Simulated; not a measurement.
# Sr3Ge6Cd6, PBE: a self-consistent calculation at fixed positions

Program: an electronic-structure code (development build), plane waves with its own PAW datasets. The cell is a slab in vacuum. It was generated, and needn't be a real material.

## Input

Lengths are in Å, energies in eV and positions fractional. Keys for the starting density, mixing and convergence are left out.

```yaml
crystal:
  lattice:
    - [9.171583, 0.0, 0.0]
    - [1.138241, -4.453827, 0.0]
    - [0.0, 0.0, 18.967743]
  atoms:
    - { symbol: Sr, position: [0.025364, 0.984214, 0.011991] }
    - { symbol: Sr, position: [0.413718, 0.789802, 0.166838] }
    - { symbol: Sr, position: [0.789318, 0.621997, 0.319176] }
    - { symbol: Ge, position: [0.311965, 0.351964, 0.040126] }
    - { symbol: Ge, position: [0.69631, 0.172759, 0.193545] }
    - { symbol: Ge, position: [0.076562, 0.980009, 0.346337] }
    - { symbol: Ge, position: [0.127126, 0.459487, 0.143214] }
    - { symbol: Ge, position: [0.501901, 0.264334, 0.292619] }
    - { symbol: Ge, position: [0.885823, 0.079963, 0.447619] }
    - { symbol: Cd, position: [0.627821, 0.19803, 0.051332] }
    - { symbol: Cd, position: [0.00997, 0.007468, 0.209577] }
    - { symbol: Cd, position: [0.392458, 0.829494, 0.35938] }
    - { symbol: Cd, position: [0.819215, 0.607956, 0.129729] }
    - { symbol: Cd, position: [0.188388, 0.417573, 0.281811] }
    - { symbol: Cd, position: [0.574634, 0.231872, 0.435203] }
kpoints:
  mp_grid: { grid: [2, 4, 1], shift: [0.5, 0.5, 0.0] }
magnetization:
  spin_polarized: false
scf:
  occupations: { method: fermi_dirac }
  lower_state_search: "off"
hamiltonian:
  pseudopotentials: { kind: paw }
  xc: pbe
basis:
  ecutwfc: 420
```

## Result

- Free energy: -85929.7918 eV per cell, -5728.6528 eV per atom (its zero depends on the PAW datasets)
- Energy extrapolated to zero smearing: -85929.7086 eV per cell
- Valence electrons: 234
- k-points at the start of the run: 4
- Spin: not polarised

Electrons near each atom are the smooth valence density's integral over a sphere (radii in Å: Sr 1.40, Ge 1.40, Cd 1.40). The spheres may overlap, only waves up to 11 Å⁻¹ are summed, and the values aren't ionic charges.

| Atom | Electrons |
|---|---|
| Sr 1 | 7.93 |
| Sr 2 | 7.98 |
| Sr 3 | 7.98 |
| Ge 4 | 12.72 |
| Ge 5 | 12.91 |
| Ge 6 | 12.88 |
| Ge 7 | 12.93 |
| Ge 8 | 12.92 |
| Ge 9 | 12.62 |
| Cd 10 | 18.67 |
| Cd 11 | 18.82 |
| Cd 12 | 18.71 |
| Cd 13 | 18.75 |
| Cd 14 | 18.81 |
| Cd 15 | 18.66 |

Long-wave Fourier components of the smooth valence density, as its integral over the cell times exp(-iG·r), in electrons:

| h k l | d, Å | Re | Im |
|---|---|---|---|
| 0 0 1 | 18.968 | 15.2 | -157 |
| 0 0 2 | 9.484 | -19.2 | -2.90 |
| 1 0 0 | 8.886 | 0.70 | 4.87 |
| 1 0 1 | 8.047 | 7.07 | -4.91 |
| 1 0 -1 | 8.047 | 15.8 | 8.97 |
| 1 0 2 | 6.484 | -0.23 | 1.27 |
| 1 0 -2 | 6.484 | -38.6 | 40.0 |
| 0 0 3 | 6.323 | 12.6 | -36.6 |
| 1 0 3 | 5.152 | -0.66 | -14.6 |
| 1 0 -3 | 5.152 | -45.6 | -57.2 |
| 0 0 4 | 4.742 | -8.63 | -4.52 |
| 0 1 0 | 4.454 | 15.4 | -42.5 |
| 1 1 0 | 4.447 | 22.8 | 39.1 |
| 2 0 0 | 4.443 | 12.0 | -16.7 |

This state isn't known to be the ground state.
